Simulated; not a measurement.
# NdPd3, r2SCAN: a self-consistent calculation at fixed positions

Program: an electronic-structure code (development build), plane waves with its own PAW datasets. The cell is strained, with displaced atoms. It was generated, and needn't be a real material.

## Input

Lengths are in Å, energies in eV and positions fractional. Keys for the starting density, mixing and convergence are left out.

```yaml
crystal:
  lattice:
    - [4.035139, 0.147213, -0.025116]
    - [0.147213, 4.203815, -0.007369]
    - [-0.025116, -0.007369, 4.148062]
  atoms:
    - { symbol: Nd, position: [0.010157, 0.979641, 0.948365] }
    - { symbol: Pd, position: [0.062197, 0.484805, 0.484026] }
    - { symbol: Pd, position: [0.463175, 0.985571, 0.488236] }
    - { symbol: Pd, position: [0.519154, 0.477845, 0.008789] }
kpoints:
  mp_grid: { grid: [5, 4, 4], shift: [0.5, 0.0, 0.0] }
magnetization:
  spin_polarized: false
scf:
  occupations: { method: fermi_dirac }
  lower_state_search: standard
hamiltonian:
  pseudopotentials: { kind: paw }
  xc: r2scan
basis:
  ecutwfc: 500
```

## Result

- Free energy: -28302.4167 eV per cell, -7075.6042 eV per atom (its zero depends on the PAW datasets)
- Energy extrapolated to zero smearing: -28302.2252 eV per cell
- Valence electrons: 68
- k-points at the start of the run: 42
- Spin: not polarised

Electrons near each atom are the smooth valence density's integral over a sphere (radii in Å: Nd 1.40, Pd 1.40). The spheres may overlap, only waves up to 11 Å⁻¹ are summed, and the values aren't ionic charges.

| Atom | Electrons |
|---|---|
| Nd 1 | 11.72 |
| Pd 2 | 17.43 |
| Pd 3 | 17.46 |
| Pd 4 | 17.38 |

Long-wave Fourier components of the smooth valence density, as its integral over the cell times exp(-iG·r), in electrons:

| h k l | d, Å | Re | Im |
|---|---|---|---|
| 0 1 0 | 4.196 | -5.14 | -0.89 |
| 0 0 1 | 4.148 | -5.58 | -0.35 |
| 1 0 0 | 4.027 | -5.81 | -7.46 |
| 1 1 0 | 3.015 | -4.06 | 0.31 |
| 0 1 -1 | 2.954 | -5.05 | -3.74 |
| 0 1 1 | 2.946 | -5.80 | 2.18 |
| 1 0 -1 | 2.907 | -4.38 | 5.53 |
| 1 0 1 | 2.872 | -5.19 | 10.2 |
| 1 -1 0 | 2.807 | -4.19 | -0.41 |
| 1 1 -1 | 2.452 | 32.5 | -1.85 |
| 1 1 1 | 2.426 | 32.0 | 3.28 |
| 1 -1 -1 | 2.332 | 29.4 | -8.41 |
| 1 -1 1 | 2.318 | 30.1 | -3.69 |
| 0 2 0 | 2.098 | 26.7 | 6.01 |

This state isn't known to be the ground state.
